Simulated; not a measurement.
# Pd3LuB, r2SCAN: a self-consistent calculation at fixed positions

Program: an electronic-structure code (development build), plane waves with its own PAW datasets. The cell is strained, with displaced atoms. It was generated, and needn't be a real material.

## Input

Lengths are in Å, energies in eV and positions fractional. Keys for the starting density, mixing and convergence are left out.

```yaml
crystal:
  lattice:
    - [4.21325, -0.017347, 0.025485]
    - [-0.017347, 4.137092, -0.038143]
    - [0.025485, -0.038143, 4.151505]
  atoms:
    - { symbol: Pd, position: [0.028603, 0.484339, 0.491866] }
    - { symbol: Pd, position: [0.465284, 0.00903, 0.488335] }
    - { symbol: Pd, position: [0.527182, 0.479756, 0.007564] }
    - { symbol: Lu, position: [0.011544, 0.974982, 0.996519] }
    - { symbol: B, position: [0.475511, 0.50999, 0.477257] }
kpoints:
  mp_grid: { grid: [4, 4, 4], shift: [0.5, 0.5, 0.0] }
magnetization:
  spin_polarized: false
scf:
  occupations: { method: fermi_dirac }
  lower_state_search: "off"
hamiltonian:
  pseudopotentials: { kind: paw }
  xc: r2scan
basis:
  ecutwfc: 500
```

## Result

- Free energy: -35860.0165 eV per cell, -7172.0033 eV per atom (its zero depends on the PAW datasets)
- Energy extrapolated to zero smearing: -35859.9793 eV per cell
- Valence electrons: 82
- k-points at the start of the run: 32
- Spin: not polarised

Electrons near each atom are the smooth valence density's integral over a sphere (radii in Å: Pd 1.40, Lu 1.40, B 1.15). The spheres may overlap, only waves up to 11 Å⁻¹ are summed, and the values aren't ionic charges.

| Atom | Electrons |
|---|---|
| Pd 1 | 17.74 |
| Pd 2 | 17.72 |
| Pd 3 | 17.69 |
| Lu 4 | 22.89 |
| B 5 | 3.56 |

Long-wave Fourier components of the smooth valence density, as its integral over the cell times exp(-iG·r), in electrons:

| h k l | d, Å | Re | Im |
|---|---|---|---|
| 1 0 0 | 4.213 | 4.10 | -5.02 |
| 0 0 1 | 4.151 | 3.87 | -2.30 |
| 0 1 0 | 4.136 | 3.75 | -0.74 |
| 1 0 1 | 2.975 | 6.59 | 6.94 |
| 1 -1 0 | 2.964 | 6.68 | -6.94 |
| 0 1 -1 | 2.957 | 6.85 | 2.03 |
| 1 1 0 | 2.940 | 6.88 | 0.13 |
| 1 0 -1 | 2.939 | 6.95 | 4.15 |
| 0 1 1 | 2.904 | 6.35 | 3.70 |
| 1 -1 1 | 2.437 | 41.0 | -5.59 |
| 1 1 -1 | 2.404 | 42.0 | 0.58 |
| 1 1 1 | 2.394 | 41.6 | 2.34 |
| 1 -1 -1 | 2.388 | 40.4 | -7.20 |
| 2 0 0 | 2.107 | 35.8 | -3.84 |

This state isn't known to be the ground state.
